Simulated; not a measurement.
# O3Fe2Rb2, r2SCAN: a self-consistent calculation at fixed positions

Program: an electronic-structure code (development build), plane waves with its own PAW datasets. The cell is a known structure type with other elements put in, at an estimated volume. It was generated, and needn't be a real material.

## Input

Lengths are in Å, energies in eV and positions fractional. Keys for the starting density, mixing and convergence are left out.

```yaml
crystal:
  lattice:
    - [2.86653094, 4.96497697, 0.0]
    - [-2.86653094, 4.96497697, 0.0]
    - [0.0, -3.3099813, 4.74175869]
  atoms:
    - { symbol: O, position: [0.0, 0.0, 0.5] }
    - { symbol: O, position: [0.5, 0.0, 0.5] }
    - { symbol: O, position: [0.0, 0.5, 0.5] }
    - { symbol: Fe, position: [0.2351, 0.2351, 0.7053] }
    - { symbol: Fe, position: [0.7649, 0.7649, 0.2947] }
    - { symbol: Rb, position: [0.0, 0.0, 0.0] }
    - { symbol: Rb, position: [0.5, 0.5, 0.5] }
kpoints:
  mp_grid: { grid: [4, 4, 4], shift: [0.0, 0.0, 0.5] }
magnetization:
  spin_polarized: false
scf:
  occupations: { method: cold, width: 0.2243 }
  lower_state_search: "off"
hamiltonian:
  pseudopotentials: { kind: paw }
  xc: r2scan
basis:
  ecutwfc: 500
```

## Result

- Free energy: -17228.2988 eV per cell, -2461.1855 eV per atom (its zero depends on the PAW datasets)
- Energy extrapolated to zero smearing: -17228.2845 eV per cell
- Valence electrons: 68
- k-points at the start of the run: 10
- Spin: not polarised

Electrons near each atom are the smooth valence density's integral over a sphere (radii in Å: O 0.95, Fe 1.40, Rb 1.40). The spheres may overlap, only waves up to 11 Å⁻¹ are summed, and the values aren't ionic charges.

| Atom | Electrons |
|---|---|
| O 1 | 5.61 |
| O 2 | 5.61 |
| O 3 | 5.61 |
| Fe 4 | 15.81 |
| Fe 5 | 15.81 |
| Rb 6 | 7.53 |
| Rb 7 | 7.52 |

Long-wave Fourier components of the smooth valence density, as its integral over the cell times exp(-iG·r), in electrons:

| h k l | d, Å | Re | Im |
|---|---|---|---|
| 0 0 1 | 4.742 | -24.0 | 0.00 |
| 0 1 0 | 4.688 | 8.01 | 0.00 |
| 1 0 0 | 4.688 | 8.01 | 0.00 |
| 1 1 -1 | 4.688 | 8.01 | 0.00 |
| 0 1 -1 | 4.071 | -19.3 | 0.00 |
| 1 1 0 | 4.071 | -19.3 | 0.00 |
| 1 0 -1 | 4.071 | -19.3 | 0.00 |
| 0 1 1 | 2.891 | 24.1 | 0.00 |
| 1 0 1 | 2.891 | 24.1 | 0.00 |
| 1 1 -2 | 2.891 | 24.1 | 0.00 |
| 1 2 -1 | 2.866 | 25.7 | 0.00 |
| 1 -1 0 | 2.866 | 25.7 | 0.00 |
| 2 1 -1 | 2.866 | 25.7 | 0.00 |
| 1 1 1 | 2.469 | 12.8 | 0.00 |

This state isn't known to be the ground state.
